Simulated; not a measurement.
# Se8Sc2Yb2, r2SCAN: a self-consistent calculation at fixed positions

Program: an electronic-structure code (development build), plane waves with its own PAW datasets. The cell is a known structure type with other elements put in, at an estimated volume. It was generated, and needn't be a real material.

## Input

Lengths are in Å, energies in eV and positions fractional. Keys for the starting density, mixing and convergence are left out.

```yaml
crystal:
  lattice:
    - [0.0, 6.276176, 0.0]
    - [6.276176, 0.0, 0.0]
    - [3.138088, 3.138088, -6.347877]
  atoms:
    - { symbol: Se, position: [0.119, 0.3324, 0.914] }
    - { symbol: Se, position: [0.8324, 0.967, 0.414] }
    - { symbol: Se, position: [0.467, 0.7536, 0.914] }
    - { symbol: Se, position: [0.2536, 0.619, 0.414] }
    - { symbol: Se, position: [0.881, 0.6676, 0.086] }
    - { symbol: Se, position: [0.1676, 0.033, 0.586] }
    - { symbol: Se, position: [0.533, 0.2464, 0.086] }
    - { symbol: Se, position: [0.7464, 0.381, 0.586] }
    - { symbol: Sc, position: [0.875, 0.625, 0.75] }
    - { symbol: Sc, position: [0.125, 0.375, 0.25] }
    - { symbol: Yb, position: [0.375, 0.125, 0.75] }
    - { symbol: Yb, position: [0.625, 0.875, 0.25] }
kpoints:
  mp_grid: { grid: [3, 3, 3], shift: [0.0, 0.0, 0.0] }
magnetization:
  spin_polarized: false
scf:
  occupations: { method: fermi_dirac }
  lower_state_search: standard
hamiltonian:
  pseudopotentials: { kind: paw }
  xc: r2scan
basis:
  ecutwfc: 500
```

## Result

- Free energy: -75725.5958 eV per cell, -6310.4663 eV per atom (its zero depends on the PAW datasets)
- Energy extrapolated to zero smearing: -75725.3592 eV per cell
- Valence electrons: 198
- k-points at the start of the run: 6
- Spin: not polarised

Electrons near each atom are the smooth valence density's integral over a sphere (radii in Å: Se 1.40, Sc 1.40, Yb 1.40). The spheres may overlap, only waves up to 11 Å⁻¹ are summed, and the values aren't ionic charges.

| Atom | Electrons |
|---|---|
| Se 1 | 15.26 |
| Se 2 | 15.26 |
| Se 3 | 15.26 |
| Se 4 | 15.26 |
| Se 5 | 15.26 |
| Se 6 | 15.26 |
| Se 7 | 15.26 |
| Se 8 | 15.26 |
| Sc 9 | 9.71 |
| Sc 10 | 9.71 |
| Yb 11 | 22.73 |
| Yb 12 | 22.73 |

Long-wave Fourier components of the smooth valence density, as its integral over the cell times exp(-iG·r), in electrons:

| h k l | d, Å | Re | Im |
|---|---|---|---|
| 0 1 0 | 5.626 | 10.6 | 0.00 |
| 0 1 1 | 5.626 | 10.6 | 0.00 |
| 1 0 0 | 5.626 | -10.6 | 0.00 |
| 1 0 1 | 5.626 | 10.6 | 0.00 |
| 1 1 0 | 3.637 | -45.2 | 0.00 |
| 1 1 2 | 3.637 | 45.2 | 0.00 |
| 1 -1 1 | 3.637 | 45.2 | 0.00 |
| 1 -1 -1 | 3.637 | -45.2 | 0.00 |
| 0 1 2 | 3.509 | -39.3 | 0.00 |
| 0 1 -1 | 3.509 | -39.3 | 0.00 |
| 1 0 2 | 3.509 | 39.3 | 0.00 |
| 1 0 -1 | 3.509 | -39.3 | 0.00 |
| 0 0 2 | 3.174 | -4.70 | 0.00 |
| 0 2 1 | 3.138 | -18.8 | 0.00 |

This state isn't known to be the ground state.
